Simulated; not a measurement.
# NbF6Cs2, PBE +U: a self-consistent calculation at fixed positions

Program: an electronic-structure code (development build), plane waves with its own PAW datasets. The cell is a known structure type with other elements put in, at an estimated volume. It was generated, and needn't be a real material.

## Input

Lengths are in Å, energies in eV and positions fractional. Keys for the starting density, mixing and convergence are left out.

```yaml
crystal:
  lattice:
    - [3.088482, 5.349405, 0.0]
    - [-3.088482, 5.349405, 0.0]
    - [0.0, 0.0, 4.884471]
  atoms:
    - { symbol: Nb, position: [0.0, 0.0, 0.0] }
    - { symbol: F, position: [0.156, 0.688, 0.202] }
    - { symbol: F, position: [0.156, 0.156, 0.202] }
    - { symbol: F, position: [0.688, 0.156, 0.202] }
    - { symbol: F, position: [0.844, 0.312, 0.798] }
    - { symbol: F, position: [0.312, 0.844, 0.798] }
    - { symbol: F, position: [0.844, 0.844, 0.798] }
    - { symbol: Cs, position: [0.33333, 0.33334, 0.669] }
    - { symbol: Cs, position: [0.66667, 0.66666, 0.331] }
kpoints:
  mp_grid: { grid: [4, 4, 4], shift: [0.0, 0.0, 0.5] }
magnetization:
  spin_polarized: true
  magnetic_field: -46.47
scf:
  occupations: { method: fermi_dirac }
hamiltonian:
  pseudopotentials: { kind: paw }
  xc: pbe
  hubbard:
    projectors: all-electron-ortho-atomic
    sites: [{ species: Nb, l: d, u_eff: 2.17 }]
basis:
  ecutwfc: 420
```

## Result

- Free energy: -20752.1493 eV per cell, -2305.7944 eV per atom (its zero depends on the PAW datasets)
- Energy extrapolated to zero smearing: -20752.1489 eV per cell
- Valence electrons: 73
- k-points at the start of the run: 10
- Spin: collinear
- Total spin moment of the cell: about -1.0 μB

Electrons near each atom are the smooth valence density's integral over a sphere (radii in Å: Nb 1.40, F 0.96, Cs 1.40). The spheres may overlap, only waves up to 11 Å⁻¹ are summed, and the values aren't ionic charges. The spin moments are the program's own, from other spheres that don't overlap.

| Atom | Electrons | Spin moment, μB |
|---|---|---|
| Nb 1 | 12.22 | -0.45 |
| F 2 | 6.76 | -0.01 |
| F 3 | 6.76 | -0.01 |
| F 4 | 6.76 | -0.01 |
| F 5 | 6.76 | -0.01 |
| F 6 | 6.76 | -0.01 |
| F 7 | 6.76 | -0.01 |
| Cs 8 | 6.72 | 0.00 |
| Cs 9 | 6.72 | 0.00 |

Eigenvalues of the Hubbard occupation matrices (spin up; spin down):

- Nb 1 4d: 0.15 0.19 0.19 0.27 0.27; 0.20 0.20 0.28 0.28 0.96

Long-wave Fourier components of the smooth valence density, as its integral over the cell times exp(-iG·r), in electrons:

| h k l | d, Å | Re | Im |
|---|---|---|---|
| 0 1 0 | 5.349 | 13.5 | 0.00 |
| 1 0 0 | 5.349 | 13.5 | 0.00 |
| 1 1 0 | 5.349 | 13.5 | 0.00 |
| 0 0 1 | 4.885 | 15.5 | 0.00 |
| 0 1 1 | 3.607 | 10.2 | 0.00 |
| 0 1 -1 | 3.607 | 14.6 | 0.00 |
| 1 0 1 | 3.607 | 10.2 | 0.00 |
| 1 0 -1 | 3.607 | 14.6 | 0.00 |
| 1 1 1 | 3.607 | 14.6 | 0.00 |
| 1 1 -1 | 3.607 | 10.2 | 0.00 |
| 1 2 0 | 3.088 | 2.55 | 0.00 |
| 1 -1 0 | 3.088 | 2.55 | 0.00 |
| 2 1 0 | 3.088 | 2.55 | 0.00 |
| 0 2 0 | 2.675 | -11.5 | 0.00 |

This state isn't known to be the ground state.
